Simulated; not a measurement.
# Ca2IP, HSE06: a self-consistent calculation at fixed positions

Program: an electronic-structure code (development build), plane waves with its own PAW datasets. The cell matches entry 1538036 of the Crystallography Open Database, at 1.003 times its volume per atom.

## Input

Lengths are in Å, energies in eV and positions fractional. Keys for the starting density, mixing and convergence are left out.

```yaml
crystal:
  lattice:
    - [4.314073, 0.0, 0.0]
    - [-2.157036, 3.736097, 0.0]
    - [-2.157036, 1.245366, 7.40366]
  atoms:
    - { symbol: Ca, position: [0.2297, 0.7703, 0.6891] }
    - { symbol: Ca, position: [0.7703, 0.2297, 0.3109] }
    - { symbol: I, position: [0.0, 0.0, 0.0] }
    - { symbol: P, position: [0.5, 0.5, 0.5] }
kpoints:
  mp_grid: { grid: [3, 3, 2], shift: [0, 0, 0] }
magnetization:
  spin_polarized: false
scf:
  occupations: { method: gaussian, width: 0.0744 }
hamiltonian:
  pseudopotentials: { kind: paw }
  xc: hse06
basis:
  ecutwfc: 420
```

## Result

The hybrid ran on the mesh above. Its free energy and density were then corrected to a 5×5×3 mesh, by adding the change that a PBE run showed between the two meshes.

- Free energy: -11915.0910 eV per cell, -2978.7727 eV per atom (its zero depends on the PAW datasets)
- Valence electrons: 42
- k-points at the start of the run: 8
- Spin: not polarised

Electrons near each atom are the smooth valence density's integral over a sphere (radii in Å: Ca 1.40, I 1.40, P 1.39). The spheres may overlap, only waves up to 11 Å⁻¹ are summed, and the values aren't ionic charges.

| Atom | Electrons |
|---|---|
| Ca 1 | 8.40 |
| Ca 2 | 8.40 |
| I 3 | 15.17 |
| P 4 | 4.57 |

Long-wave Fourier components of the smooth valence density, as its integral over the cell times exp(-iG·r), in electrons:

| h k l | d, Å | Re | Im |
|---|---|---|---|
| 0 0 1 | 7.404 | 4.35 | 0.00 |
| 0 0 2 | 3.702 | 5.34 | 0.00 |
| 0 1 0 | 3.684 | 10.7 | 0.00 |
| 1 0 0 | 3.684 | 10.7 | 0.00 |
| 1 -1 -1 | 3.684 | 10.7 | 0.00 |
| 0 1 1 | 3.541 | 1.93 | 0.00 |
| 1 0 -1 | 3.541 | 1.93 | 0.00 |
| 1 -1 0 | 3.541 | 1.93 | 0.00 |
| 0 1 -1 | 3.100 | 22.4 | 0.00 |
| 1 0 1 | 3.100 | 22.4 | 0.00 |
| 1 -1 -2 | 3.100 | 22.4 | 0.00 |
| 0 1 2 | 2.859 | 14.5 | 0.00 |
| 1 0 -2 | 2.859 | 14.5 | 0.00 |
| 1 -1 1 | 2.859 | 14.5 | 0.00 |

This state isn't known to be the ground state.
